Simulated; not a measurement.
# TlS2Cr, a composed functional: a self-consistent calculation at fixed positions

Program: an electronic-structure code (development build), plane waves with its own PAW datasets. The cell is strained, with displaced atoms. It was generated, and needn't be a real material.

## Input

Lengths are in Å, energies in eV and positions fractional. Keys for the starting density, mixing and convergence are left out.

```yaml
crystal:
  lattice:
    - [3.643916, 0.000528, -0.005021]
    - [-1.821501, 3.167004, 0.005649]
    - [-1.832175, 1.062974, 7.547358]
  atoms:
    - { symbol: Tl, position: [0.208965, 0.869563, 0.443651] }
    - { symbol: S, position: [0.446058, 0.725806, 0.110788] }
    - { symbol: Cr, position: [0.029582, 0.005359, 0.038496], spin: 3.0 }
    - { symbol: S, position: [0.668712, 0.386607, 0.81779] }
kpoints:
  mp_grid: { grid: [4, 4, 1], shift: [0, 0, 0] }
magnetization:
  spin_polarized: true
scf:
  occupations: { method: fermi_dirac, width: 0.014 }
hamiltonian:
  pseudopotentials: { kind: paw }
  xc: { exchange: pbe, correlation: pbe, exx: { coeff: 0.054 } }
basis:
  ecutwfc: 420
```

## Result

The hybrid ran on the mesh above. Its free energy and density were then corrected to a 6×6×3 mesh, by adding the change that a PBE run showed between the two meshes.

- Free energy: -16626.2742 eV per cell, -4156.5685 eV per atom (its zero depends on the PAW datasets)
- Valence electrons: 39
- k-points at the start of the run: 10
- Spin: collinear
- Total spin moment of the cell: about 2.8 μB

Electrons near each atom are the smooth valence density's integral over a sphere (radii in Å: Tl 1.40, S 1.32, Cr 1.40). The spheres may overlap, only waves up to 11 Å⁻¹ are summed, and the values aren't ionic charges. The spin moments are the program's own, from other spheres that don't overlap.

| Atom | Electrons | Spin moment, μB |
|---|---|---|
| Tl 1 | 11.17 | 0.05 |
| S 2 | 5.81 | -0.07 |
| Cr 3 | 13.85 | 2.26 |
| S 4 | 5.14 | -0.19 |

Long-wave Fourier components of the smooth valence density, as its integral over the cell times exp(-iG·r), in electrons:

| h k l | d, Å | Re | Im |
|---|---|---|---|
| 0 0 1 | 7.544 | 8.01 | -5.59 |
| 0 0 2 | 3.772 | 14.0 | -0.24 |
| 0 1 0 | 3.136 | 12.0 | 5.96 |
| 1 -1 -1 | 3.129 | 10.4 | 6.46 |
| 1 0 0 | 3.128 | 7.24 | -7.22 |
| 0 1 1 | 3.052 | 8.61 | -9.31 |
| 1 0 -1 | 3.044 | 10.3 | 7.33 |
| 1 -1 0 | 3.039 | 4.60 | -7.31 |
| 1 -1 -2 | 2.762 | -1.27 | 2.75 |
| 0 1 -1 | 2.761 | -0.72 | 1.47 |
| 1 0 1 | 2.756 | 0.15 | 2.15 |
| 0 1 2 | 2.597 | 11.4 | 1.96 |
| 1 0 -2 | 2.592 | 7.64 | -5.02 |
| 1 -1 1 | 2.586 | 11.4 | 3.03 |

This state isn't known to be the ground state.
